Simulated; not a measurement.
# Ru2PrGe2, r2SCAN: a self-consistent calculation at fixed positions

Program: an electronic-structure code (development build), plane waves with its own PAW datasets. The cell is disordered. It was generated, and needn't be a real material.

## Input

Lengths are in Å, energies in eV and positions fractional. Keys for the starting density, mixing and convergence are left out.

```yaml
crystal:
  lattice:
    - [4.469928, 0.733421, -0.437266]
    - [0.08736, 4.576994, -0.282907]
    - [-0.564145, 0.937826, 4.560647]
  atoms:
    - { symbol: Ru, position: [0.232539, 0.004401, 0.827473] }
    - { symbol: Ru, position: [0.803379, 0.643766, 0.994438] }
    - { symbol: Pr, position: [0.485148, 0.294851, 0.351861] }
    - { symbol: Ge, position: [0.979003, 0.537084, 0.55538] }
    - { symbol: Ge, position: [0.038694, 0.97009, 0.287561] }
kpoints:
  mp_grid: { grid: [4, 4, 4], shift: [0.0, 0.0, 0.5] }
magnetization:
  spin_polarized: false
scf:
  occupations: { method: gaussian, width: 0.0153 }
  lower_state_search: standard
hamiltonian:
  pseudopotentials: { kind: paw }
  xc: r2scan
basis:
  ecutwfc: 500
```

## Result

- Free energy: -27333.9292 eV per cell, -5466.7858 eV per atom (its zero depends on the PAW datasets)
- Energy extrapolated to zero smearing: -27333.9288 eV per cell
- Valence electrons: 73
- k-points at the start of the run: 32
- Spin: not polarised

Electrons near each atom are the smooth valence density's integral over a sphere (radii in Å: Ru 1.40, Pr 1.40, Ge 1.40). The spheres may overlap, only waves up to 11 Å⁻¹ are summed, and the values aren't ionic charges.

| Atom | Electrons |
|---|---|
| Ru 1 | 15.16 |
| Ru 2 | 15.21 |
| Pr 3 | 10.61 |
| Ge 4 | 13.49 |
| Ge 5 | 13.53 |

Long-wave Fourier components of the smooth valence density, as its integral over the cell times exp(-iG·r), in electrons:

| h k l | d, Å | Re | Im |
|---|---|---|---|
| 0 0 1 | 4.542 | -0.18 | -2.64 |
| 0 1 0 | 4.436 | 2.55 | 6.15 |
| 1 0 0 | 4.372 | 19.7 | -2.67 |
| 1 0 -1 | 3.544 | -9.88 | 4.71 |
| 1 1 0 | 3.516 | -8.23 | -7.40 |
| 0 1 1 | 3.497 | 2.52 | 7.07 |
| 0 1 -1 | 2.926 | 9.19 | 10.8 |
| 1 0 1 | 2.863 | 0.52 | 3.55 |
| 1 -1 0 | 2.824 | 7.81 | -28.7 |
| 1 1 -1 | 2.821 | -13.5 | 1.78 |
| 1 1 1 | 2.741 | 8.71 | -22.9 |
| 1 -1 -1 | 2.720 | 8.57 | 6.27 |
| 0 0 2 | 2.271 | 1.06 | 7.85 |
| 0 2 0 | 2.218 | 17.0 | -5.99 |

This state isn't known to be the ground state.
